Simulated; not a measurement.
# CsTe3, revPBE: a self-consistent calculation at fixed positions

Program: an electronic-structure code (development build), plane waves with its own PAW datasets. The system is an isolated atom, molecule or cluster in a periodic box.

## Input

Lengths are in Å, energies in eV and positions fractional. Keys for the starting density, mixing and convergence are left out.

```yaml
crystal:
  lattice:
    - [17.265169, 0.0, 0.0]
    - [0.0, 13.877942, 0.0]
    - [0.0, 0.0, 14.255894]
  atoms:
    - { symbol: Cs, position: [0.524552305, 0.53171727, 0.382657944] }
    - { symbol: Te, position: [0.691066099, 0.384336236, 0.374146717] }
    - { symbol: Te, position: [0.308933901, 0.533657644, 0.393341269] }
    - { symbol: Te, position: [0.530471224, 0.615663764, 0.625853283] }
kpoints:
  mp_grid: { grid: [1, 1, 1], shift: [0.0, 0.0, 0.0] }
magnetization:
  spin_polarized: true
scf:
  occupations: { method: fermi_dirac }
hamiltonian:
  pseudopotentials: { kind: paw }
  xc: revpbe
basis:
  ecutwfc: 420
```

## Result

- Free energy: -26633.1905 eV per cell, -6658.2976 eV per atom (its zero depends on the PAW datasets)
- Energy extrapolated to zero smearing: -26632.9720 eV per cell
- Valence electrons: 57
- k-points at the start of the run: 1
- Spin: collinear
- Total spin moment of the cell: about 5.0 μB

Electrons near each atom are the smooth valence density's integral over a sphere (radii in Å: Cs 1.40, Te 1.40). The spheres may overlap, only waves up to 11 Å⁻¹ are summed, and the values aren't ionic charges. The spin moments are the program's own, from other spheres that don't overlap.

| Atom | Electrons | Spin moment, μB |
|---|---|---|
| Cs 1 | 6.70 | 0.02 |
| Te 2 | 13.90 | 1.14 |
| Te 3 | 13.89 | 1.27 |
| Te 4 | 13.89 | 1.24 |

Long-wave Fourier components of the smooth valence density, as its integral over the cell times exp(-iG·r), in electrons:

| h k l | d, Å | Re | Im |
|---|---|---|---|
| 1 0 0 | 17.265 | -35.1 | 4.29 |
| 0 0 1 | 14.256 | -40.4 | -15.2 |
| 0 1 0 | 13.878 | -46.7 | 4.87 |
| 1 0 1 | 10.993 | 24.6 | 0.06 |
| 1 0 -1 | 10.993 | 24.6 | -3.68 |
| 1 1 0 | 10.817 | 38.8 | -9.08 |
| 1 -1 0 | 10.817 | 18.1 | 8.93 |
| 0 1 1 | 9.944 | 21.8 | 10.7 |
| 0 1 -1 | 9.944 | 44.6 | -17.9 |
| 2 0 0 | 8.633 | -1.07 | -7.83 |
| 1 1 1 | 8.617 | -17.7 | -7.54 |
| 1 1 -1 | 8.617 | -36.9 | 18.1 |
| 1 -1 1 | 8.617 | -18.7 | -0.94 |
| 1 -1 -1 | 8.617 | -6.71 | -13.6 |

This state isn't known to be the ground state.
